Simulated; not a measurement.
# BrAs4O6K, PBE: a self-consistent calculation at fixed positions

Program: an electronic-structure code (development build), plane waves with its own PAW datasets. The cell is disordered. It was generated, and needn't be a real material.

## Input

Lengths are in Å, energies in eV and positions fractional. Keys for the starting density, mixing and convergence are left out.

```yaml
crystal:
  lattice:
    - [6.317497, 0.845212, -0.241986]
    - [-0.053259, 6.497968, -0.349071]
    - [-0.310197, -0.997798, 5.808061]
  atoms:
    - { symbol: Br, position: [0.423491, 0.019354, 0.476691] }
    - { symbol: As, position: [0.866289, 0.471651, 0.529998] }
    - { symbol: As, position: [0.44995, 0.445246, 0.529441] }
    - { symbol: As, position: [0.138805, 0.793398, 0.589324] }
    - { symbol: As, position: [0.848263, 0.01263, 0.975057] }
    - { symbol: O, position: [0.761941, 0.847108, 0.562317] }
    - { symbol: O, position: [0.248093, 0.985085, 0.070726] }
    - { symbol: O, position: [0.082813, 0.216404, 0.284336] }
    - { symbol: O, position: [0.902486, 0.079901, 0.461134] }
    - { symbol: O, position: [0.647648, 0.663885, 0.24224] }
    - { symbol: O, position: [0.512244, 0.154315, 0.146894] }
    - { symbol: K, position: [0.198962, 0.520128, 0.02136] }
kpoints:
  mp_grid: { grid: [3, 3, 3], shift: [0.5, 0.5, 0.5] }
magnetization:
  spin_polarized: false
scf:
  occupations: { method: fermi_dirac }
  lower_state_search: "off"
hamiltonian:
  pseudopotentials: { kind: paw }
  xc: pbe
basis:
  ecutwfc: 420
```

## Result

- Free energy: -27127.1427 eV per cell, -2260.5952 eV per atom (its zero depends on the PAW datasets)
- Energy extrapolated to zero smearing: -27126.9852 eV per cell
- Valence electrons: 112
- k-points at the start of the run: 14
- Spin: not polarised

Electrons near each atom are the smooth valence density's integral over a sphere (radii in Å: Br 1.40, As 1.40, O 0.95, K 1.40). The spheres may overlap, only waves up to 11 Å⁻¹ are summed, and the values aren't ionic charges.

| Atom | Electrons |
|---|---|
| Br 1 | 5.87 |
| As 2 | 13.56 |
| As 3 | 13.58 |
| As 4 | 13.62 |
| As 5 | 13.31 |
| O 6 | 5.32 |
| O 7 | 5.25 |
| O 8 | 5.29 |
| O 9 | 5.26 |
| O 10 | 5.25 |
| O 11 | 5.27 |
| K 12 | 7.82 |

Long-wave Fourier components of the smooth valence density, as its integral over the cell times exp(-iG·r), in electrons:

| h k l | d, Å | Re | Im |
|---|---|---|---|
| 0 1 0 | 6.311 | 4.44 | 2.38 |
| 1 0 0 | 6.303 | 10.7 | 2.01 |
| 0 0 1 | 5.734 | -24.9 | -5.01 |
| 0 1 -1 | 4.772 | 31.3 | -2.33 |
| 1 1 0 | 4.714 | 12.1 | 9.81 |
| 1 0 -1 | 4.437 | 1.10 | -10.1 |
| 1 -1 0 | 4.243 | 7.07 | -1.64 |
| 1 1 -1 | 4.116 | 7.89 | -0.25 |
| 1 0 1 | 4.069 | 0.50 | 3.60 |
| 0 1 1 | 3.860 | 9.04 | -8.52 |
| 1 -1 1 | 3.555 | 4.72 | 11.6 |
| 1 1 1 | 3.300 | -15.0 | 18.3 |
| 1 -1 -1 | 3.283 | -3.78 | 21.6 |
| 0 2 0 | 3.156 | 24.2 | 2.97 |

This state isn't known to be the ground state.
